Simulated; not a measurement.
# B4F8, a composed functional: a self-consistent calculation at fixed positions

Program: an electronic-structure code (development build), plane waves with its own PAW datasets. The cell is a crystal's, with a point defect. It was generated, and needn't be a real material.

## Input

Lengths are in Å, energies in eV and positions fractional. Keys for the starting density, mixing and convergence are left out.

```yaml
crystal:
  lattice:
    - [5.445014, -0.012457, -0.000461]
    - [-0.014828, 6.490444, -0.006202]
    - [-1.037132, -0.002103, 4.687716]
  atoms:
    - { symbol: B, position: [0.63265, 0.061857, 0.496441] }
    - { symbol: F, position: [0.86706, 0.564908, 0.006953] }
    - { symbol: B, position: [0.372482, 0.942504, 0.510964] }
    - { symbol: B, position: [0.133591, 0.440341, 0.996777] }
    - { symbol: F, position: [0.728586, 0.20475, 0.682586] }
    - { symbol: F, position: [0.764862, 0.701302, 0.821305] }
    - { symbol: F, position: [0.266019, 0.798011, 0.323116] }
    - { symbol: F, position: [0.232574, 0.300212, 0.186793] }
    - { symbol: B, position: [0.743127, 0.036138, 0.28941] }
    - { symbol: F, position: [0.745443, 0.53281, 0.216666] }
    - { symbol: F, position: [0.242434, 0.96145, 0.716883] }
    - { symbol: F, position: [0.246937, 0.46223, 0.783423] }
kpoints:
  mp_grid: { grid: [4, 3, 4], shift: [0.0, 0.0, 0.0] }
magnetization:
  spin_polarized: false
scf:
  occupations: { method: fermi_dirac, width: 0.0691 }
  lower_state_search: "off"
hamiltonian:
  pseudopotentials: { kind: paw }
  xc: { exchange: rpbe, correlation: pbe }
basis:
  ecutwfc: 420
```

## Result

- Free energy: -7091.2335 eV per cell, -590.9361 eV per atom (its zero depends on the PAW datasets)
- Energy extrapolated to zero smearing: -7091.1556 eV per cell
- Valence electrons: 68
- k-points at the start of the run: 26
- Spin: not polarised

Electrons near each atom are the smooth valence density's integral over a sphere (radii in Å: B 1.15, F 0.96). The spheres may overlap, only waves up to 11 Å⁻¹ are summed, and the values aren't ionic charges.

| Atom | Electrons |
|---|---|
| B 1 | 4.92 |
| F 2 | 7.32 |
| B 3 | 5.07 |
| B 4 | 5.10 |
| F 5 | 6.85 |
| F 6 | 6.97 |
| F 7 | 6.85 |
| F 8 | 6.83 |
| B 9 | 2.85 |
| F 10 | 6.90 |
| F 11 | 6.83 |
| F 12 | 6.83 |

Long-wave Fourier components of the smooth valence density, as its integral over the cell times exp(-iG·r), in electrons:

| h k l | d, Å | Re | Im |
|---|---|---|---|
| 0 1 0 | 6.490 | -7.69 | 2.44 |
| 1 0 0 | 5.316 | 2.32 | -0.94 |
| 0 0 1 | 4.688 | 4.21 | 3.95 |
| 1 -1 0 | 4.123 | -5.71 | -8.26 |
| 1 1 0 | 4.103 | -9.38 | -5.37 |
| 1 0 -1 | 3.967 | 10.4 | 3.80 |
| 0 1 -1 | 3.804 | -17.6 | -2.85 |
| 0 1 1 | 3.797 | -16.0 | 5.85 |
| 1 -1 -1 | 3.388 | 12.4 | -2.27 |
| 1 1 -1 | 3.382 | -8.68 | -2.50 |
| 0 2 0 | 3.245 | 4.70 | -0.56 |
| 1 0 1 | 3.191 | 5.28 | 4.11 |
| 1 -1 1 | 2.868 | 7.66 | -3.79 |
| 1 1 1 | 2.858 | -19.2 | 0.08 |

This state isn't known to be the ground state.
